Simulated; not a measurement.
# SbCl6Rb2, r2SCAN: a self-consistent calculation at fixed positions

Program: an electronic-structure code (development build), plane waves with its own PAW datasets. The cell matches entry 1518096 of the Crystallography Open Database, at 1.018 times its volume per atom.

## Input

Lengths are in Å, energies in eV and positions fractional. Keys for the starting density, mixing and convergence are left out.

```yaml
crystal:
  lattice:
    - [0.0, 5.10064, 5.10064]
    - [5.10064, 0.0, 5.10064]
    - [5.10064, 5.10064, 0.0]
  atoms:
    - { symbol: Sb, position: [0.0, 0.0, 0.0] }
    - { symbol: Cl, position: [0.7603, 0.2397, 0.2397] }
    - { symbol: Cl, position: [0.2397, 0.7603, 0.2397] }
    - { symbol: Cl, position: [0.2397, 0.7603, 0.7603] }
    - { symbol: Cl, position: [0.7603, 0.2397, 0.7603] }
    - { symbol: Cl, position: [0.2397, 0.2397, 0.7603] }
    - { symbol: Cl, position: [0.7603, 0.7603, 0.2397] }
    - { symbol: Rb, position: [0.25, 0.25, 0.25] }
    - { symbol: Rb, position: [0.75, 0.75, 0.75] }
kpoints:
  mp_grid: { grid: [3, 3, 3], shift: [0.0, 0.0, 0.0] }
magnetization:
  spin_polarized: false
scf:
  occupations: { method: gaussian, width: 0.0512 }
  lower_state_search: "off"
hamiltonian:
  pseudopotentials: { kind: paw }
  xc: r2scan
basis:
  ecutwfc: 500
```

## Result

- Free energy: -19570.2274 eV per cell, -2174.4697 eV per atom (its zero depends on the PAW datasets)
- Energy extrapolated to zero smearing: -19570.2249 eV per cell
- Valence electrons: 75
- k-points at the start of the run: 4
- Spin: not polarised

Electrons near each atom are the smooth valence density's integral over a sphere (radii in Å: Sb 1.40, Cl 1.28, Rb 1.40). The spheres may overlap, only waves up to 11 Å⁻¹ are summed, and the values aren't ionic charges.

| Atom | Electrons |
|---|---|
| Sb 1 | 13.13 |
| Cl 2 | 6.24 |
| Cl 3 | 6.24 |
| Cl 4 | 6.24 |
| Cl 5 | 6.24 |
| Cl 6 | 6.24 |
| Cl 7 | 6.24 |
| Rb 8 | 7.44 |
| Rb 9 | 7.44 |

Long-wave Fourier components of the smooth valence density, as the integral over the cell of the density times exp(-iG·r), in electrons:

| h k l | d, Å | Re | Im |
|---|---|---|---|
| 0 0 1 | 5.890 | 14.8 | 0.00 |
| 0 1 0 | 5.890 | 14.8 | 0.00 |
| 1 0 0 | 5.890 | 14.8 | 0.00 |
| 1 1 1 | 5.890 | 14.8 | 0.00 |
| 0 1 1 | 5.101 | 10.0 | 0.00 |
| 1 0 1 | 5.101 | 10.0 | 0.00 |
| 1 1 0 | 5.101 | 10.0 | 0.00 |
| 0 1 -1 | 3.607 | 11.4 | 0.00 |
| 1 0 -1 | 3.607 | 11.4 | 0.00 |
| 1 1 2 | 3.607 | 11.4 | 0.00 |
| 1 2 1 | 3.607 | 11.4 | 0.00 |
| 1 -1 0 | 3.607 | 11.4 | 0.00 |
| 2 1 1 | 3.607 | 11.4 | 0.00 |
| 0 1 2 | 3.076 | 8.42 | 0.00 |

This state isn't known to be the ground state.
